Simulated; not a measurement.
# Al2P2F8, PBEsol: a self-consistent calculation at fixed positions

Program: an electronic-structure code (development build), plane waves with its own PAW datasets. The cell is a known structure type with other elements put in, then strained and with its atoms displaced. It was generated, and needn't be a real material.

## Input

Lengths are in Å, energies in eV and positions fractional. Keys for the starting density, mixing and convergence are left out.

```yaml
crystal:
  lattice:
    - [5.52938, -0.0933, -0.111129]
    - [-2.807089, 4.705243, 0.009756]
    - [-0.181541, -0.084778, 8.69611]
  atoms:
    - { symbol: Al, position: [0.363303, 0.635848, 0.05813] }
    - { symbol: Al, position: [0.646828, 0.367796, 0.560706] }
    - { symbol: P, position: [0.31069, 0.701529, 0.433006] }
    - { symbol: P, position: [0.690802, 0.289188, 0.936326] }
    - { symbol: F, position: [0.327598, 0.665264, 0.253334] }
    - { symbol: F, position: [0.668782, 0.331407, 0.764751] }
    - { symbol: F, position: [0.532421, 0.976546, 0.973788] }
    - { symbol: F, position: [0.480103, 0.033048, 0.485867] }
    - { symbol: F, position: [0.998207, 0.438069, 0.979959] }
    - { symbol: F, position: [0.995399, 0.568087, 0.493335] }
    - { symbol: F, position: [0.535641, 0.457484, 0.023303] }
    - { symbol: F, position: [0.470178, 0.565361, 0.51645] }
kpoints:
  mp_grid: { grid: [4, 4, 2], shift: [0.5, 0.0, 0.5] }
magnetization:
  spin_polarized: false
scf:
  occupations: { method: fermi_dirac }
hamiltonian:
  pseudopotentials: { kind: paw }
  xc: pbesol
basis:
  ecutwfc: 420
```

## Result

- Free energy: -8913.0094 eV per cell, -742.7508 eV per atom (its zero depends on the PAW datasets)
- Energy extrapolated to zero smearing: -8912.9470 eV per cell
- Valence electrons: 72
- k-points at the start of the run: 16
- Spin: not polarised

Electrons near each atom are the smooth valence density's integral over a sphere (radii in Å: Al 1.40, P 1.39, F 0.96). The spheres may overlap, only waves up to 11 Å⁻¹ are summed, and the values aren't ionic charges.

| Atom | Electrons |
|---|---|
| Al 1 | 4.21 |
| Al 2 | 4.16 |
| P 3 | 9.06 |
| P 4 | 10.21 |
| F 5 | 6.92 |
| F 6 | 6.95 |
| F 7 | 6.97 |
| F 8 | 6.93 |
| F 9 | 6.97 |
| F 10 | 6.90 |
| F 11 | 6.85 |
| F 12 | 6.89 |

Long-wave Fourier components of the smooth valence density, as its integral over the cell times exp(-iG·r), in electrons:

| h k l | d, Å | Re | Im |
|---|---|---|---|
| 0 0 1 | 8.689 | 0.38 | 0.69 |
| 1 -1 0 | 4.808 | -24.2 | 0.31 |
| 1 0 0 | 4.697 | -21.9 | 0.89 |
| 0 1 0 | 4.657 | -20.5 | 0.61 |
| 0 0 2 | 4.345 | 29.1 | 5.86 |
| 1 -1 -1 | 4.253 | -10.7 | 2.19 |
| 1 0 -1 | 4.213 | 13.0 | 7.69 |
| 1 -1 1 | 4.162 | 10.7 | 0.05 |
| 0 1 -1 | 4.140 | -13.1 | -10.9 |
| 0 1 1 | 4.070 | 12.2 | -9.87 |
| 1 0 1 | 4.056 | -13.2 | 8.06 |
| 1 -1 -2 | 3.265 | -7.07 | 9.39 |
| 1 0 -2 | 3.264 | -5.91 | 0.28 |
| 0 1 -2 | 3.210 | -6.36 | -2.34 |

This state isn't known to be the ground state.
